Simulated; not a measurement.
# Sr2GaTaO6, r2SCAN: a self-consistent calculation at fixed positions

Program: an electronic-structure code (development build), plane waves with its own PAW datasets. The cell is a slab in vacuum. It was generated, and needn't be a real material.

## Input

Lengths are in Å, energies in eV and positions fractional. Keys for the starting density, mixing and convergence are left out.

```yaml
crystal:
  lattice:
    - [5.771161, 0.0, 0.0]
    - [-0.002597, -8.098645, 0.0]
    - [0.0, 0.0, 18.75068529]
  atoms:
    - { symbol: Sr, position: [0.863358, 0.597877, 0.53771498] }
    - { symbol: Sr, position: [0.870263, 0.110764, 0.52906237] }
    - { symbol: Ga, position: [0.345912, 0.359942, 0.54184555] }
    - { symbol: Ta, position: [0.346262, 0.870337, 0.52769526] }
    - { symbol: O, position: [0.601361, 0.876036, 0.46159957] }
    - { symbol: O, position: [0.585705, 0.347276, 0.46956348] }
    - { symbol: O, position: [0.126443, 0.899638, 0.45331677] }
    - { symbol: O, position: [0.384007, 0.126517, 0.54668324] }
    - { symbol: O, position: [0.129548, 0.356117, 0.45573155] }
    - { symbol: O, position: [0.365561, 0.626456, 0.52022947] }
kpoints:
  mp_grid: { grid: [3, 3, 1], shift: [0.5, 0.0, 0.0] }
magnetization:
  spin_polarized: false
scf:
  occupations: { method: fermi_dirac }
  lower_state_search: "off"
hamiltonian:
  pseudopotentials: { kind: paw }
  xc: r2scan
efield:
  axis: 3
  dipole_correction: true
basis:
  ecutwfc: 500
```

## Result

- Free energy: -24254.2849 eV per cell, -2425.4285 eV per atom (its zero depends on the PAW datasets)
- Energy extrapolated to zero smearing: -24254.1807 eV per cell
- Valence electrons: 82
- k-points at the start of the run: 5
- Spin: not polarised

Electrons near each atom are the smooth valence density's integral over a sphere (radii in Å: Sr 1.40, Ga 1.40, Ta 1.40, O 0.95). The spheres may overlap, only waves up to 11 Å⁻¹ are summed, and the values aren't ionic charges.

| Atom | Electrons |
|---|---|
| Sr 1 | 7.89 |
| Sr 2 | 7.95 |
| Ga 3 | 12.39 |
| Ta 4 | 11.63 |
| O 5 | 5.56 |
| O 6 | 5.44 |
| O 7 | 5.57 |
| O 8 | 5.64 |
| O 9 | 5.38 |
| O 10 | 5.61 |

Long-wave Fourier components of the smooth valence density, as its integral over the cell times exp(-iG·r), in electrons:

| h k l | d, Å | Re | Im |
|---|---|---|---|
| 0 0 1 | 18.751 | -78.6 | 5.73 |
| 0 0 2 | 9.375 | 69.2 | -10.4 |
| 0 1 0 | 8.099 | 1.60 | -3.57 |
| 0 1 1 | 7.435 | -0.15 | 2.17 |
| 0 1 -1 | 7.435 | -2.84 | 4.42 |
| 0 0 3 | 6.250 | -55.7 | 13.5 |
| 0 1 2 | 6.129 | -1.31 | -0.39 |
| 0 1 -2 | 6.129 | 3.67 | -4.60 |
| 1 0 0 | 5.771 | -12.0 | -16.8 |
| 1 0 1 | 5.516 | 14.1 | 13.5 |
| 1 0 -1 | 5.516 | 9.29 | 18.6 |
| 0 1 3 | 4.948 | 2.52 | -1.56 |
| 0 1 -3 | 4.948 | -3.98 | 4.12 |
| 1 0 2 | 4.915 | -15.3 | -9.11 |

This state isn't known to be the ground state.
